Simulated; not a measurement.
# Cu2Cr2S4, r2SCAN +U: a self-consistent calculation at fixed positions

Program: an electronic-structure code (development build), plane waves with its own PAW datasets. The cell matches entry 9012112 of the Crystallography Open Database, at 1.013 times its volume per atom.

## Input

Lengths are in Å, energies in eV and positions fractional. Keys for the starting density, mixing and convergence are left out.

```yaml
crystal:
  lattice:
    - [1.74385116, 1.00681193, 6.23195803]
    - [-1.74385116, 1.00681193, 6.23195803]
    - [0.0, -4.0272477, 12.46391606]
  atoms:
    - { symbol: Cu, position: [0.1475, 0.1475, 0.07375] }
    - { symbol: Cu, position: [0.1475, 0.1475, 0.57375] }
    - { symbol: Cr, position: [0.0, 0.0, 0.0] }
    - { symbol: Cr, position: [0.0, 0.0, 0.5] }
    - { symbol: S, position: [0.2661, 0.2661, 0.13305] }
    - { symbol: S, position: [0.2661, 0.2661, 0.63305] }
    - { symbol: S, position: [0.7417, 0.7417, 0.37085] }
    - { symbol: S, position: [0.7417, 0.7417, 0.87085] }
kpoints:
  mp_grid: { grid: [6, 6, 3], shift: [0.5, 0.5, 0.0] }
magnetization:
  spin_polarized: true
scf:
  occupations: { method: cold, width: 0.0389 }
hamiltonian:
  pseudopotentials: { kind: paw }
  xc: r2scan
  hubbard:
    projectors: atomic
    sites:
      - { species: Cr, l: d, u: 7.25, j: 0.64 }
      - { species: Cu, l: d, u: 1.89, j: 0.51 }
basis:
  ecutwfc: 500
```

## Result

- Free energy: -23648.7878 eV per cell, -2956.0985 eV per atom (its zero depends on the PAW datasets)
- Energy extrapolated to zero smearing: -23648.7879 eV per cell
- Valence electrons: 90
- k-points at the start of the run: 33
- Spin: collinear
- Total spin moment of the cell: about 6.0 μB

Electrons near each atom are the smooth valence density's integral over a sphere (radii in Å: Cu 1.40, Cr 1.40, S 1.32). The spheres may overlap, only waves up to 11 Å⁻¹ are summed, and the values aren't ionic charges. The spin moments are the program's own, from other spheres that don't overlap.

| Atom | Electrons | Spin moment, μB |
|---|---|---|
| Cu 1 | 18.58 | -0.10 |
| Cu 2 | 18.58 | -0.10 |
| Cr 3 | 13.44 | 3.22 |
| Cr 4 | 13.44 | 3.22 |
| S 5 | 5.54 | -0.26 |
| S 6 | 5.54 | -0.26 |
| S 7 | 5.57 | -0.20 |
| S 8 | 5.57 | -0.20 |

Long-wave Fourier components of the smooth valence density, as its integral over the cell times exp(-iG·r), in electrons:

| h k l | d, Å | Re | Im |
|---|---|---|---|
| 1 1 2 | 6.232 | -3.62 | -12.8 |
| 2 2 4 | 3.116 | 31.5 | 21.1 |
| 1 0 0 | 2.982 | 35.3 | -23.2 |
| 0 1 0 | 2.982 | 35.3 | -23.2 |
| 0 0 2 | 2.982 | 35.3 | -23.2 |
| 1 0 2 | 2.874 | 0.58 | -27.0 |
| 0 1 2 | 2.874 | 0.58 | -27.0 |
| 1 1 0 | 2.874 | 0.58 | -27.0 |
| 2 1 2 | 2.537 | 1.01 | 13.7 |
| 1 2 2 | 2.537 | 1.01 | 13.7 |
| 1 1 4 | 2.537 | 1.01 | 13.7 |
| 2 1 4 | 2.350 | 11.3 | 25.8 |
| 1 2 4 | 2.350 | 11.3 | 25.8 |
| 2 2 2 | 2.350 | 11.3 | 25.8 |

This state isn't known to be the ground state.
